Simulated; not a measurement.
# S8Er4Pt4, PBE +U: a self-consistent calculation at fixed positions

Program: an electronic-structure code (development build), plane waves with its own PAW datasets. The cell is a known structure type with other elements put in, then strained and with its atoms displaced. It was generated, and needn't be a real material.

## Input

Lengths are in Å, energies in eV and positions fractional. Keys for the starting density, mixing and convergence are left out.

```yaml
crystal:
  lattice:
    - [13.421752, 0.041913, 0.158648]
    - [0.012463, 3.915987, 0.048953]
    - [0.075301, 0.078139, 6.132365]
  atoms:
    - { symbol: S, position: [0.458359, 0.244867, 0.774633] }
    - { symbol: S, position: [0.037987, 0.770393, 0.269048] }
    - { symbol: S, position: [0.963801, 0.233076, 0.720733] }
    - { symbol: S, position: [0.536807, 0.713707, 0.212229] }
    - { symbol: S, position: [0.290563, 0.260298, 0.212358] }
    - { symbol: S, position: [0.213641, 0.772501, 0.756115] }
    - { symbol: S, position: [0.798391, 0.229789, 0.286675] }
    - { symbol: S, position: [0.729497, 0.715113, 0.740889] }
    - { symbol: Er, position: [0.129188, 0.230667, 0.513304], spin: 3.0 }
    - { symbol: Er, position: [0.367241, 0.727244, 0.998305], spin: 3.0 }
    - { symbol: Er, position: [0.63052, 0.257579, 0.059508], spin: 3.0 }
    - { symbol: Er, position: [0.859572, 0.773876, 0.515073], spin: 3.0 }
    - { symbol: Pt, position: [0.444078, 0.250149, 0.39438] }
    - { symbol: Pt, position: [0.048425, 0.811293, 0.900947] }
    - { symbol: Pt, position: [0.946802, 0.257786, 0.099035] }
    - { symbol: Pt, position: [0.554382, 0.754235, 0.597546] }
kpoints:
  mp_grid: { grid: [2, 5, 3], shift: [0.5, 0.0, 0.0] }
magnetization:
  spin_polarized: true
scf:
  occupations: { method: gaussian, width: 0.1041 }
hamiltonian:
  pseudopotentials: { kind: paw }
  xc: pbe
  hubbard:
    sites: [{ species: Er, l: f, u_eff: 2.6 }]
    projectors: all-electron-ortho-atomic
basis:
  ecutwfc: 420
```

## Result

- Free energy: -105668.8347 eV per cell, -6604.3022 eV per atom (its zero depends on the PAW datasets)
- Energy extrapolated to zero smearing: -105668.7978 eV per cell
- Valence electrons: 208
- k-points at the start of the run: 15
- Spin: collinear

Electrons near each atom are the smooth valence density's integral over a sphere (radii in Å: S 1.32, Er 1.40, Pt 1.40). The spheres may overlap, only waves up to 11 Å⁻¹ are summed, and the values aren't ionic charges. The spin moments are the program's own, from other spheres that don't overlap.

| Atom | Electrons | Spin moment, μB |
|---|---|---|
| S 1 | 5.54 | -0.04 |
| S 2 | 5.62 | -0.01 |
| S 3 | 5.75 | -0.01 |
| S 4 | 5.75 | -0.02 |
| S 5 | 5.54 | -0.01 |
| S 6 | 5.50 | 0.00 |
| S 7 | 5.66 | -0.01 |
| S 8 | 5.54 | 0.01 |
| Er 9 | 19.98 | 2.78 |
| Er 10 | 20.11 | 2.81 |
| Er 11 | 20.00 | 2.73 |
| Er 12 | 20.32 | 2.83 |
| Pt 13 | 17.12 | -0.06 |
| Pt 14 | 17.31 | -0.02 |
| Pt 15 | 17.22 | -0.03 |
| Pt 16 | 16.95 | -0.08 |

Long-wave Fourier components of the smooth valence density, as its integral over the cell times exp(-iG·r), in electrons:

| h k l | d, Å | Re | Im |
|---|---|---|---|
| 1 0 0 | 13.419 | 0.52 | 0.93 |
| 2 0 0 | 6.709 | 42.2 | 2.73 |
| 0 0 1 | 6.130 | -0.56 | -3.71 |
| 1 0 1 | 5.627 | -2.19 | 3.33 |
| 1 0 -1 | 5.526 | -10.7 | -12.0 |
| 2 0 1 | 4.580 | 16.5 | 0.81 |
| 3 0 0 | 4.473 | -0.52 | -2.55 |
| 2 0 -1 | 4.472 | -10.8 | 2.94 |
| 0 1 0 | 3.915 | 6.11 | -1.31 |
| 1 1 0 | 3.764 | 9.22 | -2.03 |
| 1 -1 0 | 3.752 | 12.2 | 0.48 |
| 3 0 1 | 3.655 | 76.3 | -2.09 |
| 3 0 -1 | 3.573 | 67.1 | 10.9 |
| 2 1 0 | 3.390 | -17.4 | -7.00 |

This state isn't known to be the ground state. An open f shell has many self-consistent states, and a run often ends in a higher one.
